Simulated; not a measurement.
# CSOH2F2, PBE: a self-consistent calculation at fixed positions

Program: an electronic-structure code (development build), plane waves with its own PAW datasets. The system is an isolated atom, molecule or cluster in a periodic box.

## Input

Lengths are in Å, energies in eV and positions fractional. Keys for the starting density, mixing and convergence are left out.

```yaml
crystal:
  lattice:
    - [13.937121, 0.0, 0.0]
    - [0.0, 15.757463, 0.0]
    - [0.0, 0.0, 14.187753]
  atoms:
    - { symbol: C, position: [0.489312483, 0.464338413, 0.545000412] }
    - { symbol: S, position: [0.497564987, 0.493035455, 0.420007911] }
    - { symbol: O, position: [0.572439042, 0.570715899, 0.425207759] }
    - { symbol: H, position: [0.427560958, 0.502528745, 0.579992089] }
    - { symbol: H, position: [0.556665951, 0.481401636, 0.566976412] }
    - { symbol: F, position: [0.471833413, 0.378168031, 0.55429974] }
    - { symbol: F, position: [0.533870719, 0.621831969, 0.472654195] }
kpoints:
  mp_grid: { grid: [1, 1, 1], shift: [0.0, 0.0, 0.0] }
magnetization:
  spin_polarized: false
scf:
  occupations: { method: fixed }
  lower_state_search: "off"
hamiltonian:
  pseudopotentials: { kind: paw }
  xc: pbe
basis:
  ecutwfc: 420
```

## Result

- Free energy: -3360.8554 eV per cell, -480.1222 eV per atom (its zero depends on the PAW datasets)
- Valence electrons: 32
- k-points at the start of the run: 1
- Spin: not polarised

Electrons near each atom are the smooth valence density's integral over a sphere (radii in Å: C 1.06, S 1.32, O 0.95, H 0.66, F 0.96). The spheres may overlap, only waves up to 11 Å⁻¹ are summed, and the values aren't ionic charges.

| Atom | Electrons |
|---|---|
| C 1 | 4.70 |
| S 2 | 6.08 |
| O 3 | 6.44 |
| H 4 | 0.80 |
| H 5 | 0.97 |
| F 6 | 6.80 |
| F 7 | 7.25 |

Long-wave Fourier components of the smooth valence density, as its integral over the cell times exp(-iG·r), in electrons:

| h k l | d, Å | Re | Im |
|---|---|---|---|
| 0 1 0 | 15.758 | -26.9 | 1.26 |
| 0 0 1 | 14.188 | -29.1 | -2.45 |
| 1 0 0 | 13.937 | -30.3 | 2.40 |
| 0 1 1 | 10.544 | 28.0 | 1.20 |
| 0 1 -1 | 10.544 | 20.6 | -3.74 |
| 1 1 0 | 10.440 | 22.4 | -3.03 |
| 1 -1 0 | 10.440 | 28.3 | -1.09 |
| 1 0 1 | 9.943 | 29.5 | -0.04 |
| 1 0 -1 | 9.943 | 25.7 | -4.32 |
| 1 1 1 | 8.409 | -25.3 | 1.05 |
| 1 1 -1 | 8.409 | -15.1 | 4.69 |
| 1 -1 1 | 8.409 | -23.8 | -1.70 |
| 1 -1 -1 | 8.409 | -27.6 | 3.41 |
| 0 2 0 | 7.879 | 14.4 | -2.12 |

This state isn't known to be the ground state.
